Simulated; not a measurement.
# PtF6Zn, PBE: a self-consistent calculation at fixed positions

Program: an electronic-structure code (development build), plane waves with its own PAW datasets. The cell is strained, with displaced atoms. It was generated, and needn't be a real material.

## Input

Lengths are in Å, energies in eV and positions fractional. Keys for the starting density, mixing and convergence are left out.

```yaml
crystal:
  lattice:
    - [2.45028, 4.243264, 0.000326]
    - [-2.451584, 4.244017, -0.000895]
    - [0.001565, -2.829398, 4.535335]
  atoms:
    - { symbol: Pt, position: [0.010141, 0.99001, 0.982657] }
    - { symbol: F, position: [0.28597, 0.656988, 0.718887] }
    - { symbol: F, position: [0.871096, 0.253801, 0.762819] }
    - { symbol: F, position: [0.675856, 0.889194, 0.760844] }
    - { symbol: F, position: [0.77127, 0.372947, 0.252496] }
    - { symbol: F, position: [0.130634, 0.751341, 0.252217] }
    - { symbol: F, position: [0.347227, 0.132934, 0.242478] }
    - { symbol: Zn, position: [0.513584, 0.513305, 0.525093] }
kpoints:
  mp_grid: { grid: [5, 5, 4], shift: [0.5, 0.5, 0.0] }
magnetization:
  spin_polarized: false
scf:
  occupations: { method: methfessel_paxton, width: 0.1931 }
  lower_state_search: "off"
hamiltonian:
  pseudopotentials: { kind: paw }
  xc: pbe
basis:
  ecutwfc: 420
```

## Result

- Free energy: -20685.0392 eV per cell, -2585.6299 eV per atom (its zero depends on the PAW datasets)
- Energy extrapolated to zero smearing: -20685.0392 eV per cell
- Valence electrons: 72
- k-points at the start of the run: 51
- Spin: not polarised

Electrons near each atom are the smooth valence density's integral over a sphere (radii in Å: Pt 1.40, F 0.96, Zn 1.40). The spheres may overlap, only waves up to 11 Å⁻¹ are summed, and the values aren't ionic charges.

| Atom | Electrons |
|---|---|
| Pt 1 | 18.62 |
| F 2 | 6.95 |
| F 3 | 6.85 |
| F 4 | 7.00 |
| F 5 | 6.72 |
| F 6 | 6.74 |
| F 7 | 6.85 |
| Zn 8 | 13.30 |

Long-wave Fourier components of the smooth valence density, as the integral over the cell of the density times exp(-iG·r), in electrons:

| h k l | d, Å | Re | Im |
|---|---|---|---|
| 0 0 1 | 4.535 | 3.85 | 2.78 |
| 1 0 0 | 4.052 | 5.14 | 0.43 |
| 0 1 0 | 4.052 | 4.67 | 1.72 |
| 1 1 -1 | 4.051 | 3.58 | -4.08 |
| 0 1 -1 | 3.602 | 27.7 | -2.55 |
| 1 1 0 | 3.600 | 27.4 | -2.67 |
| 1 0 -1 | 3.600 | 28.3 | 1.45 |
| 1 0 1 | 2.655 | 10.9 | -1.25 |
| 1 1 -2 | 2.654 | 10.8 | 1.37 |
| 0 1 1 | 2.654 | 13.2 | -0.35 |
| 1 -1 0 | 2.451 | 4.03 | -0.54 |
| 1 2 -1 | 2.451 | 7.05 | -1.64 |
| 2 1 -1 | 2.450 | 0.56 | 4.04 |
| 0 1 -2 | 2.291 | -1.50 | -3.80 |

This state isn't known to be the ground state.
